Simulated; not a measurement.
# InBi, BLYP: a self-consistent calculation at fixed positions

Program: an electronic-structure code (development build), plane waves with its own PAW datasets. The cell is a known structure type with other elements put in, at an estimated volume, with no exact symmetry. It was generated, and needn't be a real material.

## Input

Lengths are in Å, energies in eV and positions fractional. Keys for the starting density, mixing and convergence are left out.

```yaml
crystal:
  lattice:
    - [0.03309796, 3.43524973, 3.4343774]
    - [3.4600925, 0.03427597, 3.43320041]
    - [3.44824438, 3.42222462, 0.04612409]
  atoms:
    - { symbol: In, position: [0.249857, 0.279885, 0.237184] }
    - { symbol: Bi, position: [0.997989, 0.978704, 0.004865] }
kpoints:
  mp_grid: { grid: [5, 5, 5], shift: [0.0, 0.5, 0.5] }
magnetization:
  spin_polarized: false
scf:
  occupations: { method: fermi_dirac }
  lower_state_search: "off"
hamiltonian:
  pseudopotentials: { kind: paw }
  xc: blyp
basis:
  ecutwfc: 420
```

## Result

- Free energy: -18039.2065 eV per cell, -9019.6032 eV per atom (its zero depends on the PAW datasets)
- Energy extrapolated to zero smearing: -18039.2028 eV per cell
- Valence electrons: 28
- k-points at the start of the run: 63
- Spin: not polarised

Electrons near each atom are the smooth valence density's integral over a sphere (radii in Å: In 1.40, Bi 1.40). The spheres may overlap, only waves up to 11 Å⁻¹ are summed, and the values aren't ionic charges.

| Atom | Electrons |
|---|---|
| In 1 | 11.46 |
| Bi 2 | 12.93 |

Long-wave Fourier components of the smooth valence density, as its integral over the cell times exp(-iG·r), in electrons:

| h k l | d, Å | Re | Im |
|---|---|---|---|
| 1 1 1 | 3.993 | 11.1 | 10.4 |
| 1 0 0 | 3.942 | 10.1 | -9.08 |
| 0 1 0 | 3.939 | 8.34 | -7.71 |
| 0 0 1 | 3.921 | 10.8 | -9.46 |
| 0 1 1 | 3.437 | 0.63 | 1.83 |
| 1 0 1 | 3.411 | 0.64 | -0.83 |
| 1 1 0 | 3.410 | 0.66 | 2.85 |
| 1 2 1 | 2.437 | 11.7 | -0.30 |
| 1 1 2 | 2.429 | 12.1 | 0.35 |
| 2 1 1 | 2.429 | 12.0 | 0.11 |
| 1 -1 0 | 2.414 | 11.8 | 0.42 |
| 1 0 -1 | 2.405 | 11.9 | -0.23 |
| 0 1 -1 | 2.395 | 11.6 | -0.64 |
| 1 2 2 | 2.083 | 3.46 | -3.86 |

This state isn't known to be the ground state.
